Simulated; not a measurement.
# O8Cd2Ga2, r2SCAN: a self-consistent calculation at fixed positions

Program: an electronic-structure code (development build), plane waves with its own PAW datasets. The cell is a known structure type with other elements put in, then strained and with its atoms displaced. It was generated, and needn't be a real material.

## Input

Lengths are in Å, energies in eV and positions fractional. Keys for the starting density, mixing and convergence are left out.

```yaml
crystal:
  lattice:
    - [-0.017228, 4.033847, -0.005058]
    - [6.616295, -2.045682, -0.081578]
    - [2.205891, -0.000841, -6.503848]
  atoms:
    - { symbol: O, position: [0.100003, 0.261042, 0.488812] }
    - { symbol: O, position: [0.828673, 0.728878, 0.511304] }
    - { symbol: O, position: [0.232949, 0.507937, 0.848062] }
    - { symbol: O, position: [0.739289, 0.483094, 0.14661] }
    - { symbol: Cd, position: [0.093087, 0.209888, 0.766551] }
    - { symbol: Cd, position: [0.902948, 0.791214, 0.239296] }
    - { symbol: O, position: [0.361973, 0.727857, 0.201037] }
    - { symbol: O, position: [0.647503, 0.263132, 0.796885] }
    - { symbol: O, position: [0.074969, 0.110725, 0.132633] }
    - { symbol: O, position: [0.966833, 0.892, 0.856043] }
    - { symbol: Ga, position: [0.192974, 0.391837, 0.187509] }
    - { symbol: Ga, position: [0.812009, 0.601906, 0.815349] }
kpoints:
  mp_grid: { grid: [5, 3, 3], shift: [0.0, 0.0, 0.5] }
magnetization:
  spin_polarized: false
scf:
  occupations: { method: fermi_dirac }
  lower_state_search: "off"
hamiltonian:
  pseudopotentials: { kind: paw }
  xc: r2scan
basis:
  ecutwfc: 500
```

## Result

- Free energy: -28647.6200 eV per cell, -2387.3017 eV per atom (its zero depends on the PAW datasets)
- Energy extrapolated to zero smearing: -28647.3913 eV per cell
- Valence electrons: 114
- k-points at the start of the run: 23
- Spin: not polarised

Electrons near each atom are the smooth valence density's integral over a sphere (radii in Å: O 0.95, Cd 1.40, Ga 1.40). The spheres may overlap, only waves up to 11 Å⁻¹ are summed, and the values aren't ionic charges.

| Atom | Electrons |
|---|---|
| O 1 | 5.62 |
| O 2 | 5.64 |
| O 3 | 5.60 |
| O 4 | 5.60 |
| Cd 5 | 19.43 |
| Cd 6 | 19.42 |
| O 7 | 5.49 |
| O 8 | 5.52 |
| O 9 | 5.54 |
| O 10 | 5.52 |
| Ga 11 | 12.15 |
| Ga 12 | 12.17 |

Long-wave Fourier components of the smooth valence density, as its integral over the cell times exp(-iG·r), in electrons:

| h k l | d, Å | Re | Im |
|---|---|---|---|
| 0 0 1 | 6.475 | 18.1 | 0.25 |
| 0 1 0 | 6.230 | -14.0 | -0.85 |
| 0 1 1 | 5.497 | 17.9 | -0.90 |
| 0 1 -1 | 3.889 | -27.2 | -0.96 |
| 1 -1 0 | 3.848 | 36.5 | 0.68 |
| 1 0 0 | 3.828 | 42.0 | 0.66 |
| 1 -1 -1 | 3.464 | 1.11 | 0.09 |
| 1 0 1 | 3.458 | 0.27 | -0.60 |
| 0 1 2 | 3.369 | 1.21 | 0.02 |
| 0 2 1 | 3.264 | 35.3 | 0.94 |
| 0 0 2 | 3.238 | -42.8 | 0.91 |
| 1 -1 1 | 3.171 | 0.45 | -3.42 |
| 1 0 -1 | 3.153 | 5.04 | -3.77 |
| 0 2 0 | 3.115 | -26.1 | -0.24 |

This state isn't known to be the ground state.
